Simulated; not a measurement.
# HoBa2SbO5, PBE: a self-consistent calculation at fixed positions

Program: an electronic-structure code (development build), plane waves with its own PAW datasets. The cell is a crystal's, with a point defect. It was generated, and needn't be a real material.

## Input

Lengths are in Å, energies in eV and positions fractional. Keys for the starting density, mixing and convergence are left out.

```yaml
crystal:
  lattice:
    - [0.099551, 4.120473, 4.06291]
    - [4.150037, 0.059987, 4.102474]
    - [4.175676, 4.185676, 0.034348]
  atoms:
    - { symbol: Ho, position: [0.485289, 0.499188, 0.516434] }
    - { symbol: Ba, position: [0.223009, 0.288096, 0.261591] }
    - { symbol: Ba, position: [0.753879, 0.755692, 0.729613] }
    - { symbol: Sb, position: [0.971105, 0.011168, 0.993178] }
    - { symbol: O, position: [0.777323, 0.219054, 0.263011] }
    - { symbol: O, position: [0.218932, 0.784229, 0.212362] }
    - { symbol: O, position: [0.721224, 0.236968, 0.789285] }
    - { symbol: O, position: [0.234629, 0.229132, 0.784446] }
    - { symbol: O, position: [0.784756, 0.761038, 0.229195] }
kpoints:
  mp_grid: { grid: [4, 4, 4], shift: [0.5, 0.0, 0.0] }
magnetization:
  spin_polarized: false
scf:
  occupations: { method: fermi_dirac }
  lower_state_search: "off"
hamiltonian:
  pseudopotentials: { kind: paw }
  xc: pbe
basis:
  ecutwfc: 420
```

## Result

- Free energy: -32543.9710 eV per cell, -3615.9968 eV per atom (its zero depends on the PAW datasets)
- Energy extrapolated to zero smearing: -32543.6063 eV per cell
- Valence electrons: 86
- k-points at the start of the run: 32
- Spin: not polarised

Electrons near each atom are the smooth valence density's integral over a sphere (radii in Å: Ho 1.40, Ba 1.40, Sb 1.40, O 0.95). The spheres may overlap, only waves up to 11 Å⁻¹ are summed, and the values aren't ionic charges.

| Atom | Electrons |
|---|---|
| Ho 1 | 19.34 |
| Ba 2 | 7.43 |
| Ba 3 | 7.42 |
| Sb 4 | 14.52 |
| O 5 | 5.75 |
| O 6 | 5.76 |
| O 7 | 5.83 |
| O 8 | 5.76 |
| O 9 | 5.87 |

Long-wave Fourier components of the smooth valence density, as its integral over the cell times exp(-iG·r), in electrons:

| h k l | d, Å | Re | Im |
|---|---|---|---|
| 1 1 1 | 4.809 | -2.70 | -3.58 |
| 0 0 1 | 4.755 | -2.66 | -3.29 |
| 0 1 0 | 4.717 | -3.02 | -6.03 |
| 1 0 0 | 4.656 | -1.73 | 5.68 |
| 1 0 1 | 4.122 | 21.5 | -3.13 |
| 0 1 1 | 4.111 | 32.0 | -2.05 |
| 1 1 0 | 4.065 | 21.5 | 5.12 |
| 1 1 2 | 2.956 | 24.3 | -1.10 |
| 1 2 1 | 2.917 | 23.8 | -0.07 |
| 0 1 -1 | 2.897 | 15.6 | 0.48 |
| 2 1 1 | 2.892 | 15.1 | 1.68 |
| 1 -1 0 | 2.868 | 23.5 | 3.01 |
| 1 0 -1 | 2.865 | 23.0 | 6.11 |
| 1 2 2 | 2.510 | -4.44 | 6.53 |

This state isn't known to be the ground state.
